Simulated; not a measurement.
# LuFe2O4, r2SCAN: a self-consistent calculation at fixed positions

Program: an electronic-structure code (development build), plane waves with its own PAW datasets. The cell is strained, with displaced atoms. It was generated, and needn't be a real material.

## Input

Lengths are in Å, energies in eV and positions fractional. Keys for the starting density, mixing and convergence are left out.

```yaml
crystal:
  lattice:
    - [3.349789, -0.048241, -0.013933]
    - [-1.716672, 2.912108, 0.012953]
    - [-0.006272, -1.908393, 8.015012]
  atoms:
    - { symbol: Lu, position: [0.043898, 0.03718, 0.999897] }
    - { symbol: Fe, position: [0.195845, 0.449648, 0.656365] }
    - { symbol: Fe, position: [0.767719, 0.604252, 0.356009] }
    - { symbol: O, position: [0.208537, 0.273599, 0.379236] }
    - { symbol: O, position: [0.880948, 0.773341, 0.614878] }
    - { symbol: O, position: [0.239363, 0.604482, 0.86659] }
    - { symbol: O, position: [0.716183, 0.460287, 0.119433] }
kpoints:
  mp_grid: { grid: [6, 6, 3], shift: [0.5, 0.5, 0.0] }
magnetization:
  spin_polarized: false
scf:
  occupations: { method: fermi_dirac }
  lower_state_search: "off"
hamiltonian:
  pseudopotentials: { kind: paw }
  xc: r2scan
basis:
  ecutwfc: 500
```

## Result

- Free energy: -25990.8162 eV per cell, -3712.9737 eV per atom (its zero depends on the PAW datasets)
- Energy extrapolated to zero smearing: -25990.7188 eV per cell
- Valence electrons: 81
- k-points at the start of the run: 54
- Spin: not polarised

Electrons near each atom are the smooth valence density's integral over a sphere (radii in Å: Lu 1.40, Fe 1.40, O 0.95). The spheres may overlap, only waves up to 11 Å⁻¹ are summed, and the values aren't ionic charges.

| Atom | Electrons |
|---|---|
| Lu 1 | 23.42 |
| Fe 2 | 16.70 |
| Fe 3 | 16.87 |
| O 4 | 5.82 |
| O 5 | 5.71 |
| O 6 | 5.95 |
| O 7 | 5.88 |

Long-wave Fourier components of the smooth valence density, as the integral over the cell of the density times exp(-iG·r), in electrons:

| h k l | d, Å | Re | Im |
|---|---|---|---|
| 0 0 1 | 8.019 | 5.24 | 0.89 |
| 0 0 2 | 4.009 | 12.5 | 0.65 |
| 1 -1 0 | 2.915 | 26.8 | -1.19 |
| 0 1 -1 | 2.865 | 22.5 | -4.57 |
| 1 -1 1 | 2.844 | -13.2 | -8.50 |
| 1 0 0 | 2.839 | 24.6 | -5.25 |
| 0 1 0 | 2.810 | -10.7 | 0.99 |
| 1 0 -1 | 2.787 | -8.96 | -8.73 |
| 0 0 3 | 2.673 | 35.1 | -2.81 |
| 1 -1 -1 | 2.647 | 23.9 | 5.75 |
| 0 1 -2 | 2.599 | 26.0 | -4.65 |
| 1 0 1 | 2.579 | 26.7 | -0.21 |
| 1 -1 2 | 2.494 | 21.8 | 0.10 |
| 0 1 1 | 2.480 | 20.0 | -5.40 |

This state isn't known to be the ground state. Spin polarisation was switched off, and a magnetic state may lie much lower.
